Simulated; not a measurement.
# Ni2Ir2O6, PBE: a self-consistent calculation at fixed positions

Program: an electronic-structure code (development build), plane waves with its own PAW datasets. The cell is a known structure type with other elements put in, at an estimated volume. It was generated, and needn't be a real material.

## Input

Lengths are in Å, energies in eV and positions fractional. Keys for the starting density, mixing and convergence are left out.

```yaml
crystal:
  lattice:
    - [2.519931, 4.364641, 0.0]
    - [-2.519931, 4.364641, 0.0]
    - [0.0, -2.909761, 4.604561]
  atoms:
    - { symbol: Ni, position: [0.3506, 0.3506, 0.0518] }
    - { symbol: Ni, position: [0.6494, 0.6494, 0.9482] }
    - { symbol: Ir, position: [0.1445, 0.1445, 0.4335] }
    - { symbol: Ir, position: [0.8555, 0.8555, 0.5665] }
    - { symbol: O, position: [0.5606, 0.9482, 0.7365] }
    - { symbol: O, position: [0.2277, 0.5606, 0.7365] }
    - { symbol: O, position: [0.9482, 0.2277, 0.7365] }
    - { symbol: O, position: [0.4394, 0.0518, 0.2635] }
    - { symbol: O, position: [0.7723, 0.4394, 0.2635] }
    - { symbol: O, position: [0.0518, 0.7723, 0.2635] }
kpoints:
  mp_grid: { grid: [4, 4, 4], shift: [0.0, 0.0, 0.0] }
magnetization:
  spin_polarized: false
scf:
  occupations: { method: gaussian, width: 0.0274 }
  lower_state_search: "off"
hamiltonian:
  pseudopotentials: { kind: paw }
  xc: pbe
basis:
  ecutwfc: 420
```

## Result

- Free energy: -38944.1611 eV per cell, -3894.4161 eV per atom (its zero depends on the PAW datasets)
- Energy extrapolated to zero smearing: -38944.1595 eV per cell
- Valence electrons: 106
- k-points at the start of the run: 14
- Spin: not polarised

Electrons near each atom are the smooth valence density's integral over a sphere (radii in Å: Ni 1.38, Ir 1.40, O 0.95). The spheres may overlap, only waves up to 11 Å⁻¹ are summed, and the values aren't ionic charges.

| Atom | Electrons |
|---|---|
| Ni 1 | 17.67 |
| Ni 2 | 17.67 |
| Ir 3 | 16.95 |
| Ir 4 | 16.95 |
| O 5 | 5.77 |
| O 6 | 5.77 |
| O 7 | 5.77 |
| O 8 | 5.77 |
| O 9 | 5.77 |
| O 10 | 5.77 |

Long-wave Fourier components of the smooth valence density, as its integral over the cell times exp(-iG·r), in electrons:

| h k l | d, Å | Re | Im |
|---|---|---|---|
| 0 0 1 | 4.605 | 3.08 | 0.00 |
| 0 1 0 | 4.162 | -1.08 | 0.00 |
| 1 0 0 | 4.162 | -1.08 | 0.00 |
| 1 1 -1 | 4.162 | -1.08 | 0.00 |
| 0 1 -1 | 3.690 | -17.5 | 0.00 |
| 1 0 -1 | 3.690 | -17.5 | 0.00 |
| 1 1 0 | 3.690 | -17.5 | 0.00 |
| 0 1 1 | 2.708 | -34.2 | 0.00 |
| 1 0 1 | 2.708 | -34.2 | 0.00 |
| 1 1 -2 | 2.708 | -34.2 | 0.00 |
| 1 2 -1 | 2.520 | 29.9 | 0.00 |
| 1 -1 0 | 2.520 | 29.9 | 0.00 |
| 2 1 -1 | 2.520 | 29.9 | 0.00 |
| 1 1 1 | 2.334 | -2.85 | 0.00 |

This state isn't known to be the ground state.
